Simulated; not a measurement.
# Y2Ge2Cs2S8, RPBE: a self-consistent calculation at fixed positions

Program: an electronic-structure code (development build), plane waves with its own PAW datasets. The cell is a known structure type with other elements put in, at an estimated volume. It was generated, and needn't be a real material.

## Input

Lengths are in Å, energies in eV and positions fractional. Keys for the starting density, mixing and convergence are left out.

```yaml
crystal:
  lattice:
    - [6.535869, 0.0, 0.0]
    - [0.0, 6.752443, 0.0]
    - [-2.716087, 0.0, 8.324631]
  atoms:
    - { symbol: "Y", position: [0.23042, 0.48217, 0.55148] }
    - { symbol: "Y", position: [0.76958, 0.98217, 0.44852] }
    - { symbol: Ge, position: [0.77893, 0.51702, 0.67611] }
    - { symbol: Ge, position: [0.22107, 0.01702, 0.32389] }
    - { symbol: Cs, position: [0.26569, 0.5009, 0.06317] }
    - { symbol: Cs, position: [0.73431, 0.0009, 0.93683] }
    - { symbol: S, position: [0.5771, 0.5186, 0.83662] }
    - { symbol: S, position: [0.4229, 0.0186, 0.16338] }
    - { symbol: S, position: [0.0282, 0.75584, 0.7201] }
    - { symbol: S, position: [0.9718, 0.25584, 0.2799] }
    - { symbol: S, position: [0.9861, 0.24658, 0.70269] }
    - { symbol: S, position: [0.0139, 0.74658, 0.29731] }
    - { symbol: S, position: [0.56673, 0.5804, 0.42636] }
    - { symbol: S, position: [0.43327, 0.0804, 0.57364] }
kpoints:
  mp_grid: { grid: [3, 3, 2], shift: [0.5, 0.0, 0.5] }
magnetization:
  spin_polarized: false
scf:
  occupations: { method: fermi_dirac, width: 0.0154 }
  lower_state_search: "off"
hamiltonian:
  pseudopotentials: { kind: paw }
  xc: rpbe
basis:
  ecutwfc: 420
```

## Result

- Free energy: -34934.6428 eV per cell, -2495.3316 eV per atom (its zero depends on the PAW datasets)
- Energy extrapolated to zero smearing: -34934.6428 eV per cell
- Valence electrons: 116
- k-points at the start of the run: 6
- Spin: not polarised

Electrons near each atom are the smooth valence density's integral over a sphere (radii in Å: Y 1.40, Ge 1.40, Cs 1.40, S 1.32). The spheres may overlap, only waves up to 11 Å⁻¹ are summed, and the values aren't ionic charges.

| Atom | Electrons |
|---|---|
| Y 1 | 8.72 |
| Y 2 | 8.72 |
| Ge 3 | 13.39 |
| Ge 4 | 13.39 |
| Cs 5 | 6.74 |
| Cs 6 | 6.74 |
| S 7 | 5.40 |
| S 8 | 5.40 |
| S 9 | 5.40 |
| S 10 | 5.40 |
| S 11 | 5.40 |
| S 12 | 5.40 |
| S 13 | 5.40 |
| S 14 | 5.40 |

Long-wave Fourier components of the smooth valence density, as its integral over the cell times exp(-iG·r), in electrons:

| h k l | d, Å | Re | Im |
|---|---|---|---|
| 0 0 1 | 8.325 | -25.3 | 0.00 |
| 1 0 0 | 6.213 | 7.10 | 0.00 |
| 1 0 -1 | 5.940 | 16.3 | 0.00 |
| 0 1 1 | 5.244 | -0.86 | -25.6 |
| 0 1 -1 | 5.244 | 0.86 | 25.6 |
| 1 1 0 | 4.572 | -3.92 | -4.05 |
| 1 -1 0 | 4.572 | 3.92 | -4.05 |
| 1 1 -1 | 4.460 | 4.80 | 7.33 |
| 1 -1 -1 | 4.460 | -4.80 | 7.33 |
| 1 0 1 | 4.372 | -25.8 | 0.00 |
| 0 0 2 | 4.162 | -8.25 | 0.00 |
| 1 0 -2 | 4.095 | -12.8 | 0.00 |
| 1 1 1 | 3.670 | 1.89 | 4.63 |
| 1 -1 1 | 3.670 | -1.89 | 4.63 |

This state isn't known to be the ground state.
